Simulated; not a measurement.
# MnKCs2F6, LDA +U: a self-consistent calculation at fixed positions

Program: an electronic-structure code (development build), plane waves with its own PAW datasets. The cell is strained, with displaced atoms. It was generated, and needn't be a real material.

## Input

Lengths are in Å, energies in eV and positions fractional. Keys for the starting density, mixing and convergence are left out.

```yaml
crystal:
  lattice:
    - [0.006268, 4.430325, 4.46378]
    - [4.271395, -0.091351, 4.5614]
    - [4.214285, 4.470835, -0.034241]
  atoms:
    - { symbol: Mn, position: [0.017343, 0.985843, 0.982955] }
    - { symbol: K, position: [0.513684, 0.482747, 0.498079] }
    - { symbol: Cs, position: [0.243691, 0.236631, 0.268473] }
    - { symbol: Cs, position: [0.713242, 0.758464, 0.771567] }
    - { symbol: F, position: [0.188545, 0.204744, 0.779918] }
    - { symbol: F, position: [0.772686, 0.760038, 0.223752] }
    - { symbol: F, position: [0.77059, 0.212774, 0.230478] }
    - { symbol: F, position: [0.204209, 0.805619, 0.792691] }
    - { symbol: F, position: [0.203261, 0.780788, 0.21283] }
    - { symbol: F, position: [0.795501, 0.245845, 0.788174] }
kpoints:
  mp_grid: { grid: [4, 4, 4], shift: [0.5, 0.5, 0.5] }
magnetization:
  spin_polarized: true
scf:
  occupations: { method: methfessel_paxton, width: 0.2717 }
hamiltonian:
  pseudopotentials: { kind: paw }
  xc: lda
  hubbard:
    projectors: all-electron-atomic
    sites: [{ species: Mn, l: d, u_eff: 2.3 }]
basis:
  ecutwfc: 420
```

## Result

- Free energy: -21117.3248 eV per cell, -2111.7325 eV per atom (its zero depends on the PAW datasets)
- Energy extrapolated to zero smearing: -21117.3269 eV per cell
- Valence electrons: 84
- k-points at the start of the run: 32
- Spin: collinear
- Total spin moment of the cell: about 4.0 μB

Electrons near each atom are the smooth valence density's integral over a sphere (radii in Å: Mn 1.40, K 1.40, Cs 1.40, F 0.96). The spheres may overlap, only waves up to 11 Å⁻¹ are summed, and the values aren't ionic charges. The spin moments are the program's own, from other spheres that don't overlap.

| Atom | Electrons | Spin moment, μB |
|---|---|---|
| Mn 1 | 16.68 | 2.77 |
| K 2 | 7.94 | 0.00 |
| Cs 3 | 6.69 | 0.00 |
| Cs 4 | 6.69 | 0.00 |
| F 5 | 6.76 | 0.08 |
| F 6 | 6.67 | 0.04 |
| F 7 | 6.69 | -0.01 |
| F 8 | 6.90 | 0.05 |
| F 9 | 6.71 | 0.06 |
| F 10 | 6.71 | 0.05 |

Eigenvalues of the Hubbard occupation matrices (spin up; spin down):

- Mn 1 3d: 0.48 0.99 0.99 1.00 1.00; 0.13 0.17 0.19 0.28 0.37

Long-wave Fourier components of the smooth valence density, as its integral over the cell times exp(-iG·r), in electrons:

| h k l | d, Å | Re | Im |
|---|---|---|---|
| 0 1 0 | 5.192 | 13.9 | 0.22 |
| 0 0 1 | 5.101 | 13.6 | 0.88 |
| 1 1 1 | 5.056 | 17.9 | 0.93 |
| 1 0 0 | 5.046 | 14.3 | -0.11 |
| 1 1 0 | 4.528 | 22.2 | -5.10 |
| 1 0 1 | 4.495 | 22.6 | 0.85 |
| 0 1 1 | 4.239 | 22.3 | 5.79 |
| 0 1 -1 | 3.237 | 12.7 | 1.03 |
| 2 1 1 | 3.144 | 15.5 | -1.75 |
| 1 2 1 | 3.117 | 13.4 | -1.26 |
| 1 -1 0 | 3.102 | 12.7 | -4.41 |
| 1 0 -1 | 3.073 | 12.3 | -3.91 |
| 1 1 2 | 3.067 | 13.8 | 5.90 |
| 1 2 0 | 2.747 | 2.25 | -2.07 |

This state isn't known to be the ground state.
